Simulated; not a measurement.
# Ge2Ru2Yb, a composed functional: a self-consistent calculation at fixed positions

Program: an electronic-structure code (development build), plane waves with its own PAW datasets. The cell matches entry 1538038 of the Crystallography Open Database, at 0.990 times its volume per atom.

## Input

Lengths are in Å, energies in eV and positions fractional. Keys for the starting density, mixing and convergence are left out.

```yaml
crystal:
  lattice:
    - [0.0, 4.188396, 0.0]
    - [4.188396, 0.0, 0.0]
    - [2.094198, 2.094198, -4.864539]
  atoms:
    - { symbol: Ge, position: [0.375, 0.375, 0.25] }
    - { symbol: Ge, position: [0.625, 0.625, 0.75] }
    - { symbol: Ru, position: [0.75, 0.25, 0.5] }
    - { symbol: Ru, position: [0.25, 0.75, 0.5] }
    - { symbol: Yb, position: [0.0, 0.0, 0.0] }
kpoints:
  mp_grid: { grid: [3, 3, 2], shift: [0, 0, 0] }
magnetization:
  spin_polarized: false
scf:
  occupations: { method: gaussian, width: 0.2429 }
hamiltonian:
  pseudopotentials: { kind: paw }
  xc: { exchange: pbe, correlation: pbe, exx: { coeff: 0.121 } }
basis:
  ecutwfc: 420
```

## Result

The hybrid ran on the mesh above. Its free energy and density were then corrected to a 5×5×4 mesh, by adding the change that a PBE run showed between the two meshes.

- Free energy: -34145.2221 eV per cell, -6829.0444 eV per atom (its zero depends on the PAW datasets)
- Valence electrons: 84
- k-points at the start of the run: 8
- Spin: not polarised

Electrons near each atom are the smooth valence density's integral over a sphere (radii in Å: Ge 1.40, Ru 1.40, Yb 1.40). The spheres may overlap, only waves up to 11 Å⁻¹ are summed, and the values aren't ionic charges.

| Atom | Electrons |
|---|---|
| Ge 1 | 13.61 |
| Ge 2 | 13.61 |
| Ru 3 | 15.48 |
| Ru 4 | 15.48 |
| Yb 5 | 22.11 |

Long-wave Fourier components of the smooth valence density, as its integral over the cell times exp(-iG·r), in electrons:

| h k l | d, Å | Re | Im |
|---|---|---|---|
| 0 0 1 | 4.864 | -6.00 | 0.00 |
| 0 1 0 | 3.847 | 3.19 | 0.00 |
| 0 1 1 | 3.847 | 3.19 | 0.00 |
| 1 0 0 | 3.847 | 3.19 | 0.00 |
| 1 0 1 | 3.847 | 3.19 | 0.00 |
| 1 1 1 | 2.962 | 16.4 | 0.00 |
| 1 -1 0 | 2.962 | 16.4 | 0.00 |
| 0 1 2 | 2.564 | 27.3 | 0.00 |
| 0 1 -1 | 2.564 | 27.3 | 0.00 |
| 1 0 2 | 2.564 | 27.3 | 0.00 |
| 1 0 -1 | 2.564 | 27.3 | 0.00 |
| 1 1 0 | 2.530 | 30.9 | 0.00 |
| 1 1 2 | 2.530 | 30.9 | 0.00 |
| 1 -1 1 | 2.530 | 30.9 | 0.00 |

This state isn't known to be the ground state.
